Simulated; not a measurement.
# PdHgCl6Cs2, a composed functional: a self-consistent calculation at fixed positions

Program: an electronic-structure code (development build), plane waves with its own PAW datasets. The cell is strained, with displaced atoms. It was generated, and needn't be a real material.

## Input

Lengths are in Å, energies in eV and positions fractional. Keys for the starting density, mixing and convergence are left out.

```yaml
crystal:
  lattice:
    - [-0.009786, 7.44652, -0.022329]
    - [7.464781, -0.009786, -0.010236]
    - [3.734986, 3.734702, -5.455172]
  atoms:
    - { symbol: Pd, position: [0.994567, 0.976025, 0.013015] }
    - { symbol: Hg, position: [0.518262, 0.493597, 0.974645] }
    - { symbol: Cl, position: [0.308484, 0.299209, 0.405294] }
    - { symbol: Cl, position: [0.727884, 0.717821, 0.580884] }
    - { symbol: Cs, position: [0.774717, 0.257738, 0.479624] }
    - { symbol: Cs, position: [0.265306, 0.700958, 0.516596] }
    - { symbol: Cl, position: [0.23026, 0.211983, 0.989849] }
    - { symbol: Cl, position: [0.233356, 0.805822, 0.984658] }
    - { symbol: Cl, position: [0.75549, 0.774469, 0.007243] }
    - { symbol: Cl, position: [0.779827, 0.228007, 0.01543] }
kpoints:
  mp_grid: { grid: [2, 2, 2], shift: [0, 0, 0] }
magnetization:
  spin_polarized: false
scf:
  occupations: { method: methfessel_paxton, width: 0.2244 }
hamiltonian:
  pseudopotentials: { kind: paw }
  xc: { exchange: pbesol, correlation: pbesol, exx: { coeff: 0.209 } }
basis:
  ecutwfc: 420
```

## Result

The hybrid ran on the mesh above. Its free energy and density were then corrected to a 3×3×4 mesh, by adding the change that a PBEsol run showed between the two meshes.

- Free energy: -38252.1200 eV per cell, -3825.2120 eV per atom (its zero depends on the PAW datasets)
- Valence electrons: 98
- k-points at the start of the run: 8
- Spin: not polarised

Electrons near each atom are the smooth valence density's integral over a sphere (radii in Å: Pd 1.40, Hg 1.40, Cl 1.28, Cs 1.40). The spheres may overlap, only waves up to 11 Å⁻¹ are summed, and the values aren't ionic charges.

| Atom | Electrons |
|---|---|
| Pd 1 | 17.36 |
| Hg 2 | 18.73 |
| Cl 3 | 6.22 |
| Cl 4 | 6.36 |
| Cs 5 | 6.67 |
| Cs 6 | 6.67 |
| Cl 7 | 6.22 |
| Cl 8 | 6.31 |
| Cl 9 | 6.23 |
| Cl 10 | 6.20 |

Long-wave Fourier components of the smooth valence density, as its integral over the cell times exp(-iG·r), in electrons:

| h k l | d, Å | Re | Im |
|---|---|---|---|
| 0 1 1 | 6.163 | 0.85 | -2.22 |
| 1 0 1 | 6.162 | 0.61 | -1.38 |
| 0 1 0 | 6.147 | -1.80 | 1.30 |
| 1 0 0 | 6.127 | -1.31 | 2.80 |
| 0 0 1 | 5.439 | 33.1 | 0.93 |
| 1 -1 0 | 5.279 | 32.3 | -2.70 |
| 1 1 1 | 5.265 | 31.6 | -1.29 |
| 1 1 2 | 3.795 | 29.2 | 2.42 |
| 1 -1 1 | 3.792 | 29.1 | -4.91 |
| 1 -1 -1 | 3.784 | 28.1 | -7.10 |
| 1 1 0 | 3.771 | 28.4 | 0.65 |
| 0 2 1 | 3.732 | 27.7 | 9.02 |
| 2 0 1 | 3.723 | 27.6 | -5.04 |
| 1 0 2 | 3.268 | 7.76 | -4.32 |

This state isn't known to be the ground state.
